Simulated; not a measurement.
# Sr2, r2SCAN: a self-consistent calculation at fixed positions

Program: an electronic-structure code (development build), plane waves with its own PAW datasets. The cell matches entry 9008515 of the Crystallography Open Database, at 0.984 times its volume per atom.

## Input

Lengths are in Å, energies in eV and positions fractional. Keys for the starting density, mixing and convergence are left out.

```yaml
crystal:
  lattice:
    - [4.296463, 0.0, 0.0]
    - [-2.148232, 3.720846, 0.0]
    - [0.0, 0.0, 7.021535]
  atoms:
    - { symbol: Sr, position: [0.33333, 0.66667, 0.25] }
    - { symbol: Sr, position: [0.66666, 0.33333, 0.75] }
kpoints:
  mp_grid: { grid: [5, 5, 3], shift: [0.0, 0.0, 0.0] }
magnetization:
  spin_polarized: false
scf:
  occupations: { method: fermi_dirac }
  lower_state_search: "off"
hamiltonian:
  pseudopotentials: { kind: paw }
  xc: r2scan
basis:
  ecutwfc: 500
```

## Result

- Free energy: -7110.2622 eV per cell, -3555.1311 eV per atom (its zero depends on the PAW datasets)
- Energy extrapolated to zero smearing: -7110.2224 eV per cell
- Valence electrons: 20
- k-points at the start of the run: 10
- Spin: not polarised

Electrons near each atom are the smooth valence density's integral over a sphere (radii in Å: Sr 1.40). The spheres may overlap, only waves up to 11 Å⁻¹ are summed, and the values aren't ionic charges.

| Atom | Electrons |
|---|---|
| Sr 1 | 7.94 |
| Sr 2 | 7.94 |

Long-wave Fourier components of the smooth valence density, as its integral over the cell times exp(-iG·r), in electrons:

| h k l | d, Å | Re | Im |
|---|---|---|---|
| 1 0 0 | 3.721 | -5.56 | 0.00 |
| 0 1 0 | 3.721 | -5.56 | 0.00 |
| 1 -1 0 | 3.721 | -5.56 | 0.00 |
| 0 0 2 | 3.511 | -10.6 | 0.00 |
| 1 0 1 | 3.288 | -8.73 | 0.00 |
| 1 0 -1 | 3.288 | 8.73 | 0.00 |
| 1 -1 1 | 3.288 | 8.73 | 0.00 |
| 1 -1 -1 | 3.288 | -8.73 | 0.00 |
| 0 1 1 | 3.288 | 8.73 | 0.00 |
| 0 1 -1 | 3.288 | -8.73 | 0.00 |
| 1 0 2 | 2.554 | 3.79 | 0.00 |
| 1 0 -2 | 2.554 | 3.79 | 0.00 |
| 0 1 2 | 2.554 | 3.79 | 0.00 |
| 0 1 -2 | 2.554 | 3.79 | 0.00 |

This state isn't known to be the ground state.
